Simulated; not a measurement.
# Hg2I2, r2SCAN: a self-consistent calculation at fixed positions

Program: an electronic-structure code (development build), plane waves with its own PAW datasets. The cell is strained, with displaced atoms. It was generated, and needn't be a real material.

## Input

Lengths are in Å, energies in eV and positions fractional. Keys for the starting density, mixing and convergence are left out.

```yaml
crystal:
  lattice:
    - [-0.010172, 4.798431, 0.006881]
    - [4.83068, -0.010172, 0.011984]
    - [2.396114, 2.386011, -5.66711]
  atoms:
    - { symbol: Hg, position: [0.143528, 0.10151, 0.745359] }
    - { symbol: Hg, position: [0.853679, 0.968892, 0.204618] }
    - { symbol: I, position: [0.358066, 0.374913, 0.336328] }
    - { symbol: I, position: [0.629745, 0.617066, 0.699924] }
kpoints:
  mp_grid: { grid: [4, 4, 3], shift: [0.5, 0.5, 0.5] }
magnetization:
  spin_polarized: false
scf:
  occupations: { method: fermi_dirac }
  lower_state_search: "off"
hamiltonian:
  pseudopotentials: { kind: paw }
  xc: r2scan
basis:
  ecutwfc: 500
```

## Result

- Free energy: -42711.7689 eV per cell, -10677.9422 eV per atom (its zero depends on the PAW datasets)
- Energy extrapolated to zero smearing: -42711.7689 eV per cell
- Valence electrons: 74
- k-points at the start of the run: 24
- Spin: not polarised

Electrons near each atom are the smooth valence density's integral over a sphere (radii in Å: Hg 1.40, I 1.40). The spheres may overlap, only waves up to 11 Å⁻¹ are summed, and the values aren't ionic charges.

| Atom | Electrons |
|---|---|
| Hg 1 | 18.76 |
| Hg 2 | 18.54 |
| I 3 | 15.28 |
| I 4 | 15.11 |

Long-wave Fourier components of the smooth valence density, as the integral over the cell of the density times exp(-iG·r), in electrons:

| h k l | d, Å | Re | Im |
|---|---|---|---|
| 0 0 1 | 5.676 | -7.49 | 2.09 |
| 0 1 0 | 4.453 | 9.32 | -6.81 |
| 0 1 1 | 4.437 | 7.91 | -0.36 |
| 1 0 0 | 4.424 | 2.29 | -0.44 |
| 1 0 1 | 4.415 | 16.1 | 5.26 |
| 1 -1 0 | 3.412 | 45.8 | 5.81 |
| 1 1 1 | 3.397 | 47.9 | -2.53 |
| 0 1 -1 | 2.986 | 12.1 | 5.24 |
| 1 0 -1 | 2.976 | 1.88 | 5.57 |
| 0 1 2 | 2.972 | 0.35 | -5.89 |
| 1 0 2 | 2.967 | 10.5 | -6.91 |
| 1 -1 1 | 2.926 | 6.68 | 6.06 |
| 1 -1 -1 | 2.922 | -18.4 | -1.83 |
| 1 1 0 | 2.922 | 4.90 | -1.29 |

This state isn't known to be the ground state.
